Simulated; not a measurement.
# Sb8Th6, r2SCAN: a self-consistent calculation at fixed positions

Program: an electronic-structure code (development build), plane waves with its own PAW datasets. The cell is strained, with displaced atoms. It was generated, and needn't be a real material.

## Input

Lengths are in Å, energies in eV and positions fractional. Keys for the starting density, mixing and convergence are left out.

```yaml
crystal:
  lattice:
    - [-4.722257, 4.717839, 4.74505]
    - [4.702747, -4.691053, 4.698753]
    - [4.719598, 4.688394, -4.718263]
  atoms:
    - { symbol: Sb, position: [0.153467, 0.18085, 0.160756] }
    - { symbol: Sb, position: [0.851171, 0.512124, 0.027995] }
    - { symbol: Sb, position: [0.445825, 0.975034, 0.300927] }
    - { symbol: Sb, position: [0.025855, 0.82536, 0.486824] }
    - { symbol: Sb, position: [0.345277, 0.513204, 0.97708] }
    - { symbol: Sb, position: [0.686387, 0.660798, 0.682638] }
    - { symbol: Sb, position: [0.97218, 0.333332, 0.502135] }
    - { symbol: Sb, position: [0.538676, 0.025827, 0.838969] }
    - { symbol: Th, position: [0.229776, 0.601494, 0.358579] }
    - { symbol: Th, position: [0.373655, 0.224554, 0.587501] }
    - { symbol: Th, position: [0.746966, 0.901029, 0.138863] }
    - { symbol: Th, position: [0.136655, 0.775764, 0.9012] }
    - { symbol: Th, position: [0.646674, 0.372108, 0.266244] }
    - { symbol: Th, position: [0.870358, 0.115125, 0.732854] }
kpoints:
  mp_grid: { grid: [3, 3, 3], shift: [0.5, 0.5, 0.5] }
magnetization:
  spin_polarized: false
scf:
  occupations: { method: cold, width: 0.259 }
  lower_state_search: "off"
hamiltonian:
  pseudopotentials: { kind: paw }
  xc: r2scan
basis:
  ecutwfc: 500
```

## Result

- Free energy: -131472.8604 eV per cell, -9390.9186 eV per atom (its zero depends on the PAW datasets)
- Energy extrapolated to zero smearing: -131472.8906 eV per cell
- Valence electrons: 192
- k-points at the start of the run: 14
- Spin: not polarised

Electrons near each atom are the smooth valence density's integral over a sphere (radii in Å: Sb 1.40, Th 1.40). The spheres may overlap, only waves up to 11 Å⁻¹ are summed, and the values aren't ionic charges.

| Atom | Electrons |
|---|---|
| Sb 1 | 13.38 |
| Sb 2 | 13.30 |
| Sb 3 | 13.49 |
| Sb 4 | 13.33 |
| Sb 5 | 13.23 |
| Sb 6 | 13.29 |
| Sb 7 | 13.40 |
| Sb 8 | 13.32 |
| Th 9 | 8.53 |
| Th 10 | 8.51 |
| Th 11 | 8.49 |
| Th 12 | 8.55 |
| Th 13 | 8.51 |
| Th 14 | 8.46 |

Long-wave Fourier components of the smooth valence density, as its integral over the cell times exp(-iG·r), in electrons:

| h k l | d, Å | Re | Im |
|---|---|---|---|
| 1 0 -1 | 6.684 | 2.90 | 4.26 |
| 1 0 0 | 6.683 | 4.89 | 0.52 |
| 1 -1 0 | 6.659 | -7.82 | -3.53 |
| 0 1 0 | 6.656 | 1.21 | -0.29 |
| 0 0 1 | 6.655 | 2.04 | -5.88 |
| 0 1 -1 | 6.646 | 0.75 | 3.27 |
| 1 1 -1 | 4.722 | 5.13 | 1.65 |
| 1 -1 -1 | 4.711 | 3.95 | 1.51 |
| 1 -1 1 | 4.703 | -2.25 | 11.7 |
| 2 0 -1 | 3.864 | -21.3 | -1.24 |
| 2 -1 -1 | 3.857 | 22.6 | -6.30 |
| 2 -1 0 | 3.854 | 14.8 | -3.54 |
| 1 1 0 | 3.853 | -17.4 | -4.56 |
| 1 1 -2 | 3.849 | 31.7 | -3.54 |

This state isn't known to be the ground state.
